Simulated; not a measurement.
# CrN, PBEsol: a self-consistent calculation at fixed positions

Program: an electronic-structure code (development build), plane waves with its own PAW datasets. The cell is a known structure type with other elements put in, then strained and with its atoms displaced. It was generated, and needn't be a real material.

## Input

Lengths are in Å, energies in eV and positions fractional. Keys for the starting density, mixing and convergence are left out.

```yaml
crystal:
  lattice:
    - [-0.003239, 2.037279, 2.035969]
    - [2.029965, 0.002083, 2.030648]
    - [2.034422, 2.036415, -0.002374]
  atoms:
    - { symbol: Cr, position: [0.001464, 0.967242, 0.005691] }
    - { symbol: "N", position: [0.563588, 0.450834, 0.535314] }
kpoints:
  mp_grid: { grid: [8, 8, 8], shift: [0.0, 0.5, 0.5] }
magnetization:
  spin_polarized: false
scf:
  occupations: { method: fermi_dirac, width: 0.0878 }
  lower_state_search: "off"
hamiltonian:
  pseudopotentials: { kind: paw }
  xc: pbesol
basis:
  ecutwfc: 420
```

## Result

- Free energy: -3728.4302 eV per cell, -1864.2151 eV per atom (its zero depends on the PAW datasets)
- Energy extrapolated to zero smearing: -3728.3932 eV per cell
- Valence electrons: 19
- k-points at the start of the run: 256
- Spin: not polarised

Electrons near each atom are the smooth valence density's integral over a sphere (radii in Å: Cr 1.40, N 1.02). The spheres may overlap, only waves up to 11 Å⁻¹ are summed, and the values aren't ionic charges.

| Atom | Electrons |
|---|---|
| Cr 1 | 14.48 |
| N 2 | 5.08 |

Long-wave Fourier components of the smooth valence density, as its integral over the cell times exp(-iG·r), in electrons:

| h k l | d, Å | Re | Im |
|---|---|---|---|
| 1 0 0 | 2.353 | 5.34 | 1.00 |
| 0 0 1 | 2.352 | 5.18 | 0.33 |
| 1 1 1 | 2.348 | 5.15 | 2.10 |
| 0 1 0 | 2.345 | 5.08 | 0.77 |
| 1 0 1 | 2.036 | 8.41 | -1.53 |
| 1 1 0 | 2.034 | 8.68 | 1.12 |
| 0 1 1 | 2.034 | 8.72 | 1.32 |
| 1 0 -1 | 1.441 | 5.06 | -0.06 |
| 2 1 1 | 1.440 | 4.77 | 0.00 |
| 1 1 2 | 1.439 | 4.88 | 0.03 |
| 1 -1 0 | 1.438 | 4.71 | -1.49 |
| 0 1 -1 | 1.438 | 4.78 | 1.46 |
| 1 2 1 | 1.436 | 4.77 | 1.46 |
| 2 1 0 | 1.229 | 2.50 | 0.79 |

This state isn't known to be the ground state.
